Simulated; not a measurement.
# LaIGe2P6, PBE: a self-consistent calculation at fixed positions

Program: an electronic-structure code (development build), plane waves with its own PAW datasets. The cell is a stack of two films. It was generated, and needn't be a real material.

## Input

Lengths are in Å, energies in eV and positions fractional. Keys for the starting density, mixing and convergence are left out.

```yaml
crystal:
  lattice:
    - [4.923618, -0.03416, 0.133038]
    - [0.295371, -5.913928, -0.058235]
    - [0.220873, 0.090744, 8.217834]
  atoms:
    - { symbol: La, position: [0.807179, 0.763891, 0.151446] }
    - { symbol: I, position: [0.80141, 0.25653, 0.145605] }
    - { symbol: Ge, position: [0.34491, 0.173694, 0.823946] }
    - { symbol: Ge, position: [0.718507, 0.59059, 0.498041] }
    - { symbol: P, position: [0.807088, 0.108825, 0.538269] }
    - { symbol: P, position: [0.27707, 0.667487, 0.533487] }
    - { symbol: P, position: [0.854886, 0.716381, 0.809488] }
    - { symbol: P, position: [0.260178, 0.654511, 0.784393] }
    - { symbol: P, position: [0.217909, 0.057077, 0.514463] }
    - { symbol: P, position: [0.778916, 0.114593, 0.786305] }
kpoints:
  mp_grid: { grid: [4, 3, 3], shift: [0.5, 0.0, 0.0] }
magnetization:
  spin_polarized: false
scf:
  occupations: { method: fermi_dirac, width: 0.0256 }
  lower_state_search: "off"
hamiltonian:
  pseudopotentials: { kind: paw }
  xc: pbe
total_charge: -1
basis:
  ecutwfc: 420
```

## Result

- Free energy: -26876.7884 eV per cell, -2687.6788 eV per atom (its zero depends on the PAW datasets)
- Energy extrapolated to zero smearing: -26876.7842 eV per cell
- Valence electrons: 87
- k-points at the start of the run: 18
- Spin: not polarised

Electrons near each atom are the smooth valence density's integral over a sphere (radii in Å: La 1.40, I 1.40, Ge 1.40, P 1.39). The spheres may overlap, only waves up to 11 Å⁻¹ are summed, and the values aren't ionic charges.

| Atom | Electrons |
|---|---|
| La 1 | 8.30 |
| I 2 | 15.25 |
| Ge 3 | 12.98 |
| Ge 4 | 13.01 |
| P 5 | 5.06 |
| P 6 | 5.00 |
| P 7 | 4.90 |
| P 8 | 5.03 |
| P 9 | 4.78 |
| P 10 | 5.08 |

Long-wave Fourier components of the smooth valence density, as its integral over the cell times exp(-iG·r), in electrons:

| h k l | d, Å | Re | Im |
|---|---|---|---|
| 0 0 1 | 8.207 | -1.67 | 6.56 |
| 0 1 0 | 5.911 | -0.04 | -7.01 |
| 1 0 0 | 4.910 | 1.65 | 20.7 |
| 0 1 -1 | 4.849 | 7.58 | -19.1 |
| 0 1 1 | 4.746 | 9.00 | -8.17 |
| 1 0 1 | 4.320 | 24.0 | -8.91 |
| 1 0 -1 | 4.115 | -17.9 | 7.59 |
| 0 0 2 | 4.104 | 0.11 | -6.89 |
| 1 1 0 | 3.889 | -2.30 | -7.06 |
| 1 -1 0 | 3.674 | 3.40 | -11.7 |
| 1 1 1 | 3.554 | -7.31 | -0.75 |
| 1 1 -1 | 3.476 | 5.77 | 21.5 |
| 1 -1 1 | 3.425 | -0.57 | 9.99 |
| 0 1 -2 | 3.407 | -8.15 | 7.44 |

This state isn't known to be the ground state.
